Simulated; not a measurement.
# Ba2Ti2O6, r2SCAN: a self-consistent calculation at fixed positions

Program: an electronic-structure code (development build), plane waves with its own PAW datasets. The cell matches entry 2100862 of the Crystallography Open Database, at 1.041 times its volume per atom.

## Input

Lengths are in Å, energies in eV and positions fractional. Keys for the starting density, mixing and convergence are left out.

```yaml
crystal:
  lattice:
    - [8.11949992, 0.0, 0.0]
    - [0.0, 4.05974996, 0.0]
    - [0.0, 0.0, 4.05974996]
  atoms:
    - { symbol: Ba, position: [0.25, 0.5, 0.5] }
    - { symbol: Ba, position: [0.75, 0.5, 0.5] }
    - { symbol: Ti, position: [0.0, 0.0, 0.0] }
    - { symbol: Ti, position: [0.5, 0.0, 0.0] }
    - { symbol: O, position: [0.25, 0.0, 0.0] }
    - { symbol: O, position: [0.75, 0.0, 0.0] }
    - { symbol: O, position: [0.0, 0.5, 0.0] }
    - { symbol: O, position: [0.5, 0.5, 0.0] }
    - { symbol: O, position: [0.0, 0.0, 0.5] }
    - { symbol: O, position: [0.5, 0.0, 0.5] }
kpoints:
  mp_grid: { grid: [3, 5, 5], shift: [0.0, 0.0, 0.0] }
magnetization:
  spin_polarized: true
scf:
  occupations: { method: fermi_dirac }
hamiltonian:
  pseudopotentials: { kind: paw }
  xc: r2scan
basis:
  ecutwfc: 500
```

## Result

- Free energy: -20367.4182 eV per cell, -2036.7418 eV per atom (its zero depends on the PAW datasets)
- Energy extrapolated to zero smearing: -20367.4182 eV per cell
- Valence electrons: 80
- k-points at the start of the run: 12
- Spin: collinear, with every site's spin moment under 0.01 μB

Electrons near each atom are the smooth valence density's integral over a sphere (radii in Å: Ba 1.40, Ti 1.40, O 0.95). The spheres may overlap, only waves up to 11 Å⁻¹ are summed, and the values aren't ionic charges.

| Atom | Electrons |
|---|---|
| Ba 1 | 7.41 |
| Ba 2 | 7.41 |
| Ti 3 | 11.40 |
| Ti 4 | 11.40 |
| O 5 | 5.71 |
| O 6 | 5.71 |
| O 7 | 5.71 |
| O 8 | 5.71 |
| O 9 | 5.71 |
| O 10 | 5.71 |

Long-wave Fourier components of the smooth valence density, as its integral over the cell times exp(-iG·r), in electrons:

| h k l | d, Å | Re | Im |
|---|---|---|---|
| 0 0 1 | 4.060 | 17.0 | 0.00 |
| 0 1 0 | 4.060 | 17.0 | 0.00 |
| 2 0 0 | 4.060 | 17.1 | 0.00 |
| 0 1 1 | 2.871 | 11.2 | 0.00 |
| 0 1 -1 | 2.871 | 11.2 | 0.00 |
| 2 0 1 | 2.871 | 11.2 | 0.00 |
| 2 0 -1 | 2.871 | 11.2 | 0.00 |
| 2 1 0 | 2.871 | 11.2 | 0.00 |
| 2 -1 0 | 2.871 | 11.2 | 0.00 |
| 2 1 1 | 2.344 | -14.5 | 0.00 |
| 2 1 -1 | 2.344 | -14.5 | 0.00 |
| 2 -1 1 | 2.344 | -14.5 | 0.00 |
| 2 -1 -1 | 2.344 | -14.5 | 0.00 |
| 0 0 2 | 2.030 | 30.3 | 0.00 |

This state isn't known to be the ground state.
